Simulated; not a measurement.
# HfF6Rb2, PBEsol: a self-consistent calculation at fixed positions

Program: an electronic-structure code (development build), plane waves with its own PAW datasets. The cell is strained, with displaced atoms. It was generated, and needn't be a real material.

## Input

Lengths are in Å, energies in eV and positions fractional. Keys for the starting density, mixing and convergence are left out.

```yaml
crystal:
  lattice:
    - [6.127012, -0.075932, 0.020435]
    - [-3.129265, 5.270716, 0.079428]
    - [0.016041, 0.081255, 4.683563]
  atoms:
    - { symbol: Hf, position: [0.997597, 0.009578, 0.012352] }
    - { symbol: F, position: [0.163479, 0.835927, 0.197156] }
    - { symbol: F, position: [0.169041, 0.338661, 0.213893] }
    - { symbol: F, position: [0.663413, 0.816566, 0.217319] }
    - { symbol: F, position: [0.830182, 0.176222, 0.791969] }
    - { symbol: F, position: [0.325195, 0.164759, 0.827941] }
    - { symbol: F, position: [0.837271, 0.66447, 0.77792] }
    - { symbol: Rb, position: [0.346201, 0.672578, 0.678055] }
    - { symbol: Rb, position: [0.681344, 0.346341, 0.327716] }
kpoints:
  mp_grid: { grid: [4, 4, 4], shift: [0.5, 0.0, 0.0] }
magnetization:
  spin_polarized: false
scf:
  occupations: { method: gaussian, width: 0.0688 }
  lower_state_search: "off"
hamiltonian:
  pseudopotentials: { kind: paw }
  xc: pbesol
basis:
  ecutwfc: 420
```

## Result

- Free energy: -26848.0020 eV per cell, -2983.1113 eV per atom (its zero depends on the PAW datasets)
- Energy extrapolated to zero smearing: -26848.0020 eV per cell
- Valence electrons: 86
- k-points at the start of the run: 32
- Spin: not polarised

Electrons near each atom are the smooth valence density's integral over a sphere (radii in Å: Hf 1.40, F 0.96, Rb 1.40). The spheres may overlap, only waves up to 11 Å⁻¹ are summed, and the values aren't ionic charges.

| Atom | Electrons |
|---|---|
| Hf 1 | 24.62 |
| F 2 | 6.73 |
| F 3 | 6.73 |
| F 4 | 6.74 |
| F 5 | 6.71 |
| F 6 | 6.77 |
| F 7 | 6.69 |
| Rb 8 | 7.46 |
| Rb 9 | 7.47 |

Long-wave Fourier components of the smooth valence density, as its integral over the cell times exp(-iG·r), in electrons:

| h k l | d, Å | Re | Im |
|---|---|---|---|
| 1 -1 0 | 5.345 | 22.2 | 1.16 |
| 0 1 0 | 5.229 | 20.4 | -0.68 |
| 1 0 0 | 5.229 | 22.2 | 0.71 |
| 0 0 1 | 4.681 | 26.2 | -1.94 |
| 0 1 1 | 3.549 | 25.7 | -3.44 |
| 1 -1 -1 | 3.541 | 20.6 | 2.46 |
| 1 0 1 | 3.529 | 19.7 | -3.54 |
| 1 -1 1 | 3.502 | 24.6 | -2.55 |
| 1 0 -1 | 3.447 | 24.5 | -0.64 |
| 0 1 -1 | 3.429 | 21.1 | -1.37 |
| 1 -2 0 | 3.063 | 14.7 | 0.67 |
| 2 -1 0 | 3.063 | 14.9 | -0.74 |
| 1 1 0 | 2.998 | 14.5 | -2.91 |
| 2 -2 0 | 2.672 | -2.31 | 2.34 |

This state isn't known to be the ground state.
